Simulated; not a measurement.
# S4N4C4Ca2, a composed functional: a self-consistent calculation at fixed positions

Program: an electronic-structure code (development build), plane waves with its own PAW datasets. The cell is disordered. It was generated, and needn't be a real material.

## Input

Lengths are in Å, energies in eV and positions fractional. Keys for the starting density, mixing and convergence are left out.

```yaml
crystal:
  lattice:
    - [6.370037, -0.441053, 0.439481]
    - [-0.21147, 6.378381, 0.998578]
    - [0.944569, -0.192045, 6.545897]
  atoms:
    - { symbol: S, position: [0.715609, 0.905136, 0.549593] }
    - { symbol: S, position: [0.786027, 0.655077, 0.247633] }
    - { symbol: S, position: [0.976522, 0.536345, 0.880339] }
    - { symbol: S, position: [0.587627, 0.303556, 0.509185] }
    - { symbol: "N", position: [0.671328, 0.327118, 0.127974] }
    - { symbol: "N", position: [0.924653, 0.256522, 0.291964] }
    - { symbol: "N", position: [0.180603, 0.871258, 0.713079] }
    - { symbol: "N", position: [0.49017, 0.025077, 0.312435] }
    - { symbol: C, position: [0.762461, 0.158773, 0.796662] }
    - { symbol: C, position: [0.552024, 0.826885, 0.932062] }
    - { symbol: C, position: [0.634415, 0.550068, 0.761416] }
    - { symbol: C, position: [0.1089, 0.018248, 0.419034] }
    - { symbol: Ca, position: [0.291716, 0.191584, 0.967774] }
    - { symbol: Ca, position: [0.228338, 0.581847, 0.392932] }
kpoints:
  mp_grid: { grid: [3, 3, 3], shift: [0.0, 0.5, 0.0] }
magnetization:
  spin_polarized: false
scf:
  occupations: { method: fermi_dirac, width: 0.0252 }
  lower_state_search: "off"
hamiltonian:
  pseudopotentials: { kind: paw }
  xc:
    exchange: { pbe: { weight: 1.0, kappa: 1.094, mu: 0.1629 } }
    correlation: lda
basis:
  ecutwfc: 420
```

## Result

- Free energy: -9812.6986 eV per cell, -700.9070 eV per atom (its zero depends on the PAW datasets)
- Energy extrapolated to zero smearing: -9812.6853 eV per cell
- Valence electrons: 80
- k-points at the start of the run: 14
- Spin: not polarised

Electrons near each atom are the smooth valence density's integral over a sphere (radii in Å: S 1.32, N 1.02, C 1.06, Ca 1.40). The spheres may overlap, only waves up to 11 Å⁻¹ are summed, and the values aren't ionic charges.

| Atom | Electrons |
|---|---|
| S 1 | 4.89 |
| S 2 | 4.96 |
| S 3 | 4.95 |
| S 4 | 4.98 |
| N 5 | 4.26 |
| N 6 | 4.29 |
| N 7 | 4.25 |
| N 8 | 4.24 |
| C 9 | 3.00 |
| C 10 | 3.02 |
| C 11 | 3.06 |
| C 12 | 3.04 |
| Ca 13 | 8.24 |
| Ca 14 | 8.20 |

Long-wave Fourier components of the smooth valence density, as the integral over the cell of the density times exp(-iG·r), in electrons:

| h k l | d, Å | Re | Im |
|---|---|---|---|
| 0 0 1 | 6.400 | -3.70 | -4.13 |
| 0 1 0 | 6.368 | -0.21 | -5.44 |
| 1 0 0 | 6.210 | -3.56 | 3.42 |
| 1 0 1 | 5.064 | -0.51 | -0.54 |
| 0 1 1 | 4.875 | -6.29 | -3.55 |
| 1 -1 0 | 4.736 | -6.72 | -6.45 |
| 0 1 -1 | 4.223 | 2.33 | -9.74 |
| 1 1 0 | 4.203 | -2.38 | -0.47 |
| 1 0 -1 | 4.027 | -2.23 | 0.65 |
| 1 1 1 | 3.994 | -10.6 | -6.54 |
| 1 -1 1 | 3.933 | 6.58 | -2.66 |
| 1 -1 -1 | 3.693 | 0.13 | -9.78 |
| 0 0 2 | 3.200 | -1.15 | 13.4 |
| 0 2 0 | 3.184 | -1.43 | -4.96 |

This state isn't known to be the ground state.
